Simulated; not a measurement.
# O8Yb4H4, PBE: a self-consistent calculation at fixed positions

Program: an electronic-structure code (development build), plane waves with its own PAW datasets. The cell is disordered. It was generated, and needn't be a real material.

## Input

Lengths are in Å, energies in eV and positions fractional. Keys for the starting density, mixing and convergence are left out.

```yaml
crystal:
  lattice:
    - [6.129754, -0.859576, -0.428963]
    - [-0.830449, 5.917975, -0.727282]
    - [0.435787, 0.746085, 5.154246]
  atoms:
    - { symbol: O, position: [0.66189, 0.020579, 0.622642] }
    - { symbol: O, position: [0.521648, 0.035342, 0.297702] }
    - { symbol: O, position: [0.556463, 0.245041, 0.530378] }
    - { symbol: O, position: [0.598513, 0.78096, 0.81933] }
    - { symbol: Yb, position: [0.807478, 0.810817, 0.233598] }
    - { symbol: Yb, position: [0.195515, 0.286124, 0.376094] }
    - { symbol: Yb, position: [0.302013, 0.99168, 0.884954] }
    - { symbol: Yb, position: [0.874992, 0.428834, 0.813324] }
    - { symbol: O, position: [0.104867, 0.742602, 0.526217] }
    - { symbol: O, position: [0.892057, 0.871475, 0.706191] }
    - { symbol: O, position: [0.337174, 0.656657, 0.617178] }
    - { symbol: O, position: [0.78196, 0.211459, 0.366386] }
    - { symbol: H, position: [0.482788, 0.500054, 0.918922] }
    - { symbol: H, position: [0.57534, 0.667335, 0.56595] }
    - { symbol: H, position: [0.371485, 0.804823, 0.370017] }
    - { symbol: H, position: [0.099286, 0.571337, 0.151964] }
kpoints:
  mp_grid: { grid: [3, 3, 4], shift: [0.0, 0.0, 0.5] }
magnetization:
  spin_polarized: false
scf:
  occupations: { method: fermi_dirac }
  lower_state_search: "off"
hamiltonian:
  pseudopotentials: { kind: paw }
  xc: pbe
basis:
  ecutwfc: 420
```

## Result

- Free energy: -59761.9629 eV per cell, -3735.1227 eV per atom (its zero depends on the PAW datasets)
- Energy extrapolated to zero smearing: -59761.6894 eV per cell
- Valence electrons: 148
- k-points at the start of the run: 18
- Spin: not polarised

Electrons near each atom are the smooth valence density's integral over a sphere (radii in Å: O 0.95, Yb 1.40, H 0.66). The spheres may overlap, only waves up to 11 Å⁻¹ are summed, and the values aren't ionic charges.

| Atom | Electrons |
|---|---|
| O 1 | 5.52 |
| O 2 | 5.58 |
| O 3 | 5.57 |
| O 4 | 5.52 |
| Yb 5 | 22.00 |
| Yb 6 | 22.01 |
| Yb 7 | 21.98 |
| Yb 8 | 21.96 |
| O 9 | 5.51 |
| O 10 | 5.46 |
| O 11 | 5.53 |
| O 12 | 5.56 |
| H 13 | 0.53 |
| H 14 | 0.55 |
| H 15 | 0.51 |
| H 16 | 0.63 |

Long-wave Fourier components of the smooth valence density, as the integral over the cell of the density times exp(-iG·r), in electrons:

| h k l | d, Å | Re | Im |
|---|---|---|---|
| 1 0 0 | 5.984 | 10.2 | 5.24 |
| 0 1 0 | 5.806 | 17.2 | -0.34 |
| 0 0 1 | 5.226 | -12.0 | 7.21 |
| 1 -1 0 | 4.857 | -3.13 | -7.25 |
| 1 0 -1 | 3.942 | -2.65 | 7.63 |
| 1 0 1 | 3.930 | 2.25 | 0.85 |
| 0 1 1 | 3.901 | 3.08 | 6.43 |
| 0 1 -1 | 3.868 | 9.05 | 20.5 |
| 1 1 0 | 3.707 | -37.4 | -8.37 |
| 1 -1 -1 | 3.575 | -25.9 | 17.8 |
| 1 -1 1 | 3.541 | 9.54 | -55.8 |
| 1 1 1 | 3.028 | 26.8 | -10.9 |
| 1 1 -1 | 3.018 | -34.6 | -44.3 |
| 2 -1 0 | 3.002 | 0.74 | -3.93 |

This state isn't known to be the ground state.
